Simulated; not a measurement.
# CuCaNa2O2, a composed functional: a self-consistent calculation at fixed positions

Program: an electronic-structure code (development build), plane waves with its own PAW datasets. The cell is a known structure type with other elements put in, then strained and with its atoms displaced. It was generated, and needn't be a real material.

## Input

Lengths are in Å, energies in eV and positions fractional. Keys for the starting density, mixing and convergence are left out.

```yaml
crystal:
  lattice:
    - [0.004744, 4.326162, 0.007296]
    - [3.984566, 0.004744, 0.01722]
    - [1.972983, 2.156272, -5.524918]
  atoms:
    - { symbol: Cu, position: [0.993457, 0.972952, 0.015618], spin: 1.0 }
    - { symbol: Ca, position: [0.582719, 0.578095, 0.860017] }
    - { symbol: Na, position: [0.239891, 0.725825, 0.480683] }
    - { symbol: Na, position: [0.743923, 0.264479, 0.468808] }
    - { symbol: O, position: [0.803437, 0.814049, 0.360098] }
    - { symbol: O, position: [0.185284, 0.169557, 0.669263] }
kpoints:
  mp_grid: { grid: [3, 3, 2], shift: [0, 0, 0] }
magnetization:
  spin_polarized: true
scf:
  occupations: { method: fermi_dirac }
hamiltonian:
  pseudopotentials: { kind: paw }
  xc: { preset: r2scan0, exx: 0.19 }
basis:
  ecutwfc: 500
```

## Result

The hybrid ran on the mesh above. Its free energy and density were then corrected to a 5×5×3 mesh, by adding the change that an r2SCAN run showed between the two meshes.

- Free energy: -12565.2527 eV per cell, -2094.2088 eV per atom (its zero depends on the PAW datasets)
- Valence electrons: 59
- k-points at the start of the run: 10
- Spin: collinear
- Total spin moment of the cell: about -0.9 μB

Electrons near each atom are the smooth valence density's integral over a sphere (radii in Å: Cu 1.40, Ca 1.40, Na 1.40, O 0.95). The spheres may overlap, only waves up to 11 Å⁻¹ are summed, and the values aren't ionic charges. The spin moments are the program's own, from other spheres that don't overlap.

| Atom | Electrons | Spin moment, μB |
|---|---|---|
| Cu 1 | 18.83 | -0.09 |
| Ca 2 | 8.31 | -0.11 |
| Na 3 | 8.62 | 0.00 |
| Na 4 | 8.79 | 0.00 |
| O 5 | 5.69 | -0.09 |
| O 6 | 5.62 | -0.10 |

Long-wave Fourier components of the smooth valence density, as its integral over the cell times exp(-iG·r), in electrons:

| h k l | d, Å | Re | Im |
|---|---|---|---|
| 0 0 1 | 5.537 | 0.15 | 2.38 |
| 1 0 0 | 4.034 | 14.3 | 4.21 |
| 1 0 1 | 4.025 | 16.2 | -3.60 |
| 0 1 0 | 3.759 | 12.8 | 5.99 |
| 0 1 1 | 3.739 | 16.2 | -1.34 |
| 1 1 1 | 2.934 | 15.7 | -2.24 |
| 1 -1 0 | 2.928 | 15.4 | -2.42 |
| 1 0 -1 | 2.813 | 3.93 | 6.12 |
| 1 0 2 | 2.803 | 2.75 | -6.11 |
| 0 0 2 | 2.768 | 22.2 | 7.07 |
| 0 1 -1 | 2.719 | 6.08 | 7.23 |
| 0 1 2 | 2.697 | 3.42 | -4.24 |
| 1 1 0 | 2.602 | 22.6 | -0.81 |
| 1 -1 1 | 2.592 | 24.5 | 3.31 |

This state isn't known to be the ground state.
